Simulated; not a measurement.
# Ba3In2Cl2O5, r2SCAN with spin-orbit coupling: a self-consistent calculation at fixed positions

Program: an electronic-structure code (development build), plane waves with its own PAW datasets. The cell is a known structure type with other elements put in, then strained and with its atoms displaced. It was generated, and needn't be a real material.

## Input

Lengths are in Å, energies in eV and positions fractional. Keys for the starting density, mixing and convergence are left out.

```yaml
crystal:
  lattice:
    - [-0.000647, 4.233418, 0.000605]
    - [4.243333, -0.000647, -0.002817]
    - [2.129903, 2.114549, -12.877969]
  atoms:
    - { symbol: Ba, position: [0.530029, 0.529643, 0.988013] }
    - { symbol: Ba, position: [0.347139, 0.39354, 0.311207] }
    - { symbol: Ba, position: [0.654711, 0.677911, 0.688526] }
    - { symbol: In, position: [0.046379, 0.091783, 0.832304] }
    - { symbol: In, position: [0.906912, 0.943394, 0.148181] }
    - { symbol: Cl, position: [0.242133, 0.214283, 0.58914] }
    - { symbol: Cl, position: [0.758003, 0.778407, 0.414717] }
    - { symbol: O, position: [0.620323, 0.086612, 0.816056] }
    - { symbol: O, position: [0.079817, 0.603876, 0.823479] }
    - { symbol: O, position: [0.367837, 0.860454, 0.19366] }
    - { symbol: O, position: [0.897516, 0.405664, 0.188128] }
    - { symbol: O, position: [0.930693, 0.045196, 0.018894] }
kpoints:
  mp_grid: { grid: [4, 4, 2], shift: [0.5, 0.5, 0.5] }
magnetization:
  noncollinear: true
  spin_orbit: true
scf:
  occupations: { method: gaussian, width: 0.0202 }
hamiltonian:
  pseudopotentials: { kind: paw_fr }
  xc: r2scan
basis:
  ecutwfc: 500
```

## Result

- Free energy: -34079.7460 eV per cell, -2839.9788 eV per atom (its zero depends on the PAW datasets)
- Energy extrapolated to zero smearing: -34079.7460 eV per cell
- Valence electrons: 100
- k-points at the start of the run: 16
- Spin: spinor wavefunctions, with every site's spin moment under 0.01 μB

Electrons near each atom are the smooth valence density's integral over a sphere (radii in Å: Ba 1.40, In 1.40, Cl 1.28, O 0.95). The spheres may overlap, only waves up to 11 Å⁻¹ are summed, and the values aren't ionic charges.

| Atom | Electrons |
|---|---|
| Ba 1 | 7.33 |
| Ba 2 | 7.46 |
| Ba 3 | 7.39 |
| In 4 | 11.82 |
| In 5 | 12.40 |
| Cl 6 | 6.22 |
| Cl 7 | 6.25 |
| O 8 | 5.78 |
| O 9 | 5.71 |
| O 10 | 5.70 |
| O 11 | 5.68 |
| O 12 | 5.90 |

Long-wave Fourier components of the smooth valence density, as its integral over the cell times exp(-iG·r), in electrons:

| h k l | d, Å | Re | Im |
|---|---|---|---|
| 0 0 1 | 12.877 | 19.5 | 0.47 |
| 0 0 2 | 6.438 | -17.1 | -0.39 |
| 0 0 3 | 4.292 | -17.1 | -2.07 |
| 0 1 1 | 4.188 | 14.0 | 0.83 |
| 0 1 0 | 4.186 | 11.0 | 0.84 |
| 1 0 0 | 4.178 | 12.0 | 6.19 |
| 1 0 1 | 4.177 | 13.1 | 5.78 |
| 0 1 2 | 3.806 | 2.93 | -4.71 |
| 0 1 -1 | 3.802 | 4.03 | -2.94 |
| 1 0 -1 | 3.797 | 9.20 | 4.22 |
| 1 0 2 | 3.796 | 0.84 | 1.53 |
| 0 1 3 | 3.277 | -7.19 | -5.75 |
| 0 1 -2 | 3.273 | -3.93 | 2.82 |
| 1 0 -2 | 3.271 | -5.56 | 3.98 |

This state isn't known to be the ground state.
